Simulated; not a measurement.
# Be2Se2, r2SCAN50: a self-consistent calculation at fixed positions

Program: an electronic-structure code (development build), plane waves with its own PAW datasets. The cell is strained, with displaced atoms. It was generated, and needn't be a real material.

## Input

Lengths are in Å, energies in eV and positions fractional. Keys for the starting density, mixing and convergence are left out.

```yaml
crystal:
  lattice:
    - [-2.56718, 5.078036, 2.561927]
    - [2.551513, -0.008455, 2.563169]
    - [2.572624, 2.556523, -0.029566]
  atoms:
    - { symbol: Be, position: [0.997689, 0.016764, 0.013946] }
    - { symbol: Be, position: [0.513259, 0.47729, 0.001915] }
    - { symbol: Se, position: [0.120141, 0.346386, 0.24977] }
    - { symbol: Se, position: [0.635384, 0.889928, 0.229975] }
kpoints:
  mp_grid: { grid: [2, 4, 4], shift: [0, 0, 0] }
magnetization:
  spin_polarized: false
scf:
  occupations: { method: fermi_dirac, width: 0.1431 }
hamiltonian:
  pseudopotentials: { kind: paw }
  xc: r2scan50
basis:
  ecutwfc: 500
```

## Result

The hybrid ran on the mesh above. Its free energy and density were then corrected to a 3×6×6 mesh, by adding the change that an r2SCAN run showed between the two meshes.

- Free energy: -11144.0289 eV per cell, -2786.0072 eV per atom (its zero depends on the PAW datasets)
- Valence electrons: 36
- k-points at the start of the run: 20
- Spin: not polarised

Electrons near each atom are the smooth valence density's integral over a sphere (radii in Å: Be 1.31, Se 1.40). The spheres may overlap, only waves up to 11 Å⁻¹ are summed, and the values aren't ionic charges.

| Atom | Electrons |
|---|---|
| Be 1 | 2.32 |
| Be 2 | 2.09 |
| Se 3 | 15.31 |
| Se 4 | 15.36 |

Long-wave Fourier components of the smooth valence density, as the integral over the cell of the density times exp(-iG·r), in electrons:

| h k l | d, Å | Re | Im |
|---|---|---|---|
| 1 0 0 | 5.911 | 1.02 | 1.07 |
| 0 1 0 | 3.103 | 2.30 | -2.20 |
| 1 0 1 | 3.097 | -0.21 | 0.23 |
| 0 1 1 | 3.086 | -1.06 | -1.49 |
| 0 0 1 | 2.989 | 2.44 | -21.8 |
| 1 -1 0 | 2.957 | 2.29 | 21.5 |
| 2 0 0 | 2.955 | 0.25 | -21.6 |
| 1 1 1 | 2.944 | -0.94 | 21.3 |
| 1 1 0 | 2.577 | -18.6 | -0.50 |
| 1 -1 -1 | 2.566 | -18.8 | 2.44 |
| 2 0 1 | 2.550 | -18.8 | -0.66 |
| 1 0 -1 | 2.378 | -1.30 | 1.59 |
| 2 -1 0 | 2.343 | 0.52 | -0.44 |
| 2 1 1 | 2.337 | -2.34 | 1.98 |

This state isn't known to be the ground state.
